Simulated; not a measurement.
# Li2, PBE: a self-consistent calculation at fixed positions

Program: an electronic-structure code (development build), plane waves with its own PAW datasets. The system is an isolated atom, molecule or cluster in a periodic box.

## Input

Lengths are in Å, energies in eV and positions fractional. Keys for the starting density, mixing and convergence are left out.

```yaml
crystal:
  lattice:
    - [9.727245, 0.0, 0.0]
    - [0.0, 10.859107, 0.0]
    - [0.0, 0.0, 11.414841]
  atoms:
    - { symbol: Li, position: [0.042065, 0.061543, 0.865207] }
    - { symbol: Li, position: [0.912459, 0.799884, 0.020538] }
kpoints:
  mp_grid: { grid: [1, 1, 1], shift: [0.0, 0.0, 0.0] }
magnetization:
  spin_polarized: false
scf:
  occupations: { method: fermi_dirac }
  lower_state_search: "off"
hamiltonian:
  pseudopotentials: { kind: paw }
  xc: pbe
basis:
  ecutwfc: 420
```

## Result

- Free energy: -406.7948 eV per cell, -203.3974 eV per atom (its zero depends on the PAW datasets)
- Energy extrapolated to zero smearing: -406.7883 eV per cell
- Valence electrons: 6
- k-points at the start of the run: 1
- Spin: not polarised

Electrons near each atom are the smooth valence density's integral over a sphere (radii in Å: Li 1.40). The spheres may overlap, only waves up to 11 Å⁻¹ are summed, and the values aren't ionic charges.

| Atom | Electrons |
|---|---|
| Li 1 | 2.21 |
| Li 2 | 2.21 |

Long-wave Fourier components of the smooth valence density, as its integral over the cell times exp(-iG·r), in electrons:

| h k l | d, Å | Re | Im |
|---|---|---|---|
| 0 0 1 | 11.415 | 4.65 | 1.74 |
| 0 1 0 | 10.859 | 3.56 | 1.66 |
| 1 0 0 | 9.727 | 4.93 | 0.71 |
| 0 1 1 | 7.868 | 3.40 | 3.46 |
| 0 1 -1 | 7.868 | 1.72 | 0.13 |
| 1 0 1 | 7.404 | 4.39 | 2.41 |
| 1 0 -1 | 7.404 | 3.27 | -0.72 |
| 1 1 0 | 7.245 | 1.68 | 1.10 |
| 1 -1 0 | 7.245 | 4.40 | -1.33 |
| 1 1 1 | 6.117 | 2.13 | 2.90 |
| 1 1 -1 | 6.117 | -0.23 | -0.05 |
| 1 -1 1 | 6.117 | 3.08 | 0.20 |
| 1 -1 -1 | 6.117 | 3.75 | -2.86 |
| 0 0 2 | 5.707 | 2.09 | 1.83 |

This state isn't known to be the ground state.
